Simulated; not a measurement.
# Dy2C4Ni2, r2SCAN +U: a self-consistent calculation at fixed positions

Program: an electronic-structure code (development build), plane waves with its own PAW datasets. The cell matches entry 1540777 of the Crystallography Open Database, at 0.996 times its volume per atom.

## Input

Lengths are in Å, energies in eV and positions fractional. Keys for the starting density, mixing and convergence are left out.

```yaml
crystal:
  lattice:
    - [-3.54721193, 2.24197376, 3.00494389]
    - [0.0, -2.24197376, 3.00494389]
    - [-3.54721193, -2.24197376, -3.00494389]
  atoms:
    - { symbol: Dy, position: [0.0, 0.0, 0.0], spin: 5.0 }
    - { symbol: Dy, position: [0.5, 0.0, 0.5], spin: -5.0 }
    - { symbol: C, position: [0.4765, 0.145, 0.0235] }
    - { symbol: C, position: [0.9765, 0.145, 0.5235] }
    - { symbol: C, position: [0.3225, 0.453, 0.1775] }
    - { symbol: C, position: [0.8225, 0.453, 0.6775] }
    - { symbol: Ni, position: [0.061, 0.622, 0.439], spin: 2.0 }
    - { symbol: Ni, position: [0.561, 0.622, 0.939], spin: -2.0 }
kpoints:
  mp_grid: { grid: [4, 5, 4], shift: [0.0, 0.5, 0.0] }
magnetization:
  spin_polarized: true
scf:
  occupations: { method: fermi_dirac }
hamiltonian:
  pseudopotentials: { kind: paw }
  xc: r2scan
  hubbard:
    projectors: all-electron-ortho-atomic
    sites:
      - { species: Dy, l: f, u_eff: 6.61 }
      - { species: Ni, l: d, u_eff: 1.23 }
basis:
  ecutwfc: 500
```

## Result

- Free energy: -33934.8255 eV per cell, -4241.8532 eV per atom (its zero depends on the PAW datasets)
- Energy extrapolated to zero smearing: -33934.7910 eV per cell
- Valence electrons: 92
- k-points at the start of the run: 42
- Spin: collinear
- Total spin moment of the cell: about 0.0 μB

Electrons near each atom are the smooth valence density's integral over a sphere (radii in Å: Dy 1.40, C 1.06, Ni 1.38). The spheres may overlap, only waves up to 11 Å⁻¹ are summed, and the values aren't ionic charges. The spin moments are the program's own, from other spheres that don't overlap.

| Atom | Electrons | Spin moment, μB |
|---|---|---|
| Dy 1 | 17.80 | 5.02 |
| Dy 2 | 17.80 | -5.02 |
| C 3 | 4.26 | 0.00 |
| C 4 | 4.26 | 0.00 |
| C 5 | 4.26 | 0.00 |
| C 6 | 4.26 | 0.00 |
| Ni 7 | 18.60 | 0.00 |
| Ni 8 | 18.60 | 0.00 |

Long-wave Fourier components of the smooth valence density, as its integral over the cell times exp(-iG·r), in electrons:

| h k l | d, Å | Re | Im |
|---|---|---|---|
| 0 1 0 | 3.594 | 4.96 | 14.6 |
| 1 0 -1 | 3.594 | 4.96 | 14.6 |
| 1 0 1 | 3.547 | -12.3 | 0.00 |
| 1 1 -1 | 3.005 | 18.1 | -22.0 |
| 0 0 2 | 2.525 | 40.9 | 13.1 |
| 1 1 1 | 2.525 | 40.9 | -13.1 |
| 1 -1 1 | 2.525 | 40.9 | 13.1 |
| 2 0 0 | 2.525 | 40.9 | -13.1 |
| 0 1 -2 | 2.293 | 24.3 | 19.5 |
| 2 1 0 | 2.293 | 24.3 | 19.5 |
| 1 -1 -1 | 2.242 | 39.9 | 0.00 |
| 0 1 2 | 1.895 | -2.53 | 0.00 |
| 2 -1 0 | 1.895 | -2.53 | 0.00 |
| 1 2 -1 | 1.829 | 29.6 | 15.8 |

This state isn't known to be the ground state. An open f shell has many self-consistent states, and a run often ends in a higher one.
